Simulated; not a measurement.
# K2O4Cr2, r2SCAN +U: a self-consistent calculation at fixed positions

Program: an electronic-structure code (development build), plane waves with its own PAW datasets. The cell matches entry 1534559 of the Crystallography Open Database, at 0.985 times its volume per atom.

## Input

Lengths are in Å, energies in eV and positions fractional. Keys for the starting density, mixing and convergence are left out.

```yaml
crystal:
  lattice:
    - [1.51430708, 0.87428919, 5.93345692]
    - [-3.02861417, 1.74857838, 11.86691385]
    - [0.0, -1.74857838, 5.93345692]
  atoms:
    - { symbol: K, position: [0.0, 0.0, 0.0] }
    - { symbol: K, position: [0.0, 0.5, 0.0] }
    - { symbol: O, position: [0.2241, 0.11205, 0.2241] }
    - { symbol: O, position: [0.2241, 0.61205, 0.2241] }
    - { symbol: O, position: [0.7759, 0.38795, 0.7759] }
    - { symbol: O, position: [0.7759, 0.88795, 0.7759] }
    - { symbol: Cr, position: [0.5, 0.25, 0.5] }
    - { symbol: Cr, position: [0.5, 0.75, 0.5] }
kpoints:
  mp_grid: { grid: [7, 4, 7], shift: [0.0, 0.5, 0.0] }
magnetization:
  spin_polarized: true
scf:
  occupations: { method: fermi_dirac }
hamiltonian:
  pseudopotentials: { kind: paw }
  xc: r2scan
  hubbard: { projectors: atomic, sites: [{ species: Cr, l: d, u_eff: 4.42 }] }
basis:
  ecutwfc: 500
```

## Result

- Free energy: -12125.1834 eV per cell, -1515.6479 eV per atom (its zero depends on the PAW datasets)
- Energy extrapolated to zero smearing: -12125.1834 eV per cell
- Valence electrons: 70
- k-points at the start of the run: 98 (the crystal's symmetry wasn't imposed)
- Spin: collinear
- Total spin moment of the cell: about 6.0 μB

Electrons near each atom are the smooth valence density's integral over a sphere (radii in Å: K 1.40, O 0.95, Cr 1.40). The spheres may overlap, only waves up to 11 Å⁻¹ are summed, and the values aren't ionic charges. The spin moments are the program's own, from other spheres that don't overlap.

| Atom | Electrons | Spin moment, μB |
|---|---|---|
| K 1 | 8.00 | 0.00 |
| K 2 | 8.00 | 0.00 |
| O 3 | 5.78 | -0.06 |
| O 4 | 5.78 | -0.06 |
| O 5 | 5.78 | -0.06 |
| O 6 | 5.78 | -0.06 |
| Cr 7 | 13.85 | 2.58 |
| Cr 8 | 13.85 | 2.58 |

Long-wave Fourier components of the smooth valence density, as its integral over the cell times exp(-iG·r), in electrons:

| h k l | d, Å | Re | Im |
|---|---|---|---|
| 1 2 1 | 5.934 | -20.3 | 0.00 |
| 2 4 2 | 2.967 | 18.0 | 0.00 |
| 0 0 1 | 2.595 | -5.41 | 0.00 |
| 0 2 0 | 2.595 | -5.41 | 0.00 |
| 1 0 0 | 2.595 | -5.41 | 0.00 |
| 1 2 0 | 2.516 | 9.65 | 0.00 |
| 0 2 1 | 2.516 | 9.65 | 0.00 |
| 1 0 1 | 2.516 | 9.65 | 0.00 |
| 1 2 2 | 2.260 | 33.7 | 0.00 |
| 1 4 1 | 2.260 | 33.7 | 0.00 |
| 2 2 1 | 2.260 | 33.7 | 0.00 |
| 2 4 1 | 2.112 | 1.89 | 0.00 |
| 1 4 2 | 2.112 | 1.89 | 0.00 |
| 2 2 2 | 2.112 | 1.89 | 0.00 |

This state isn't known to be the ground state.
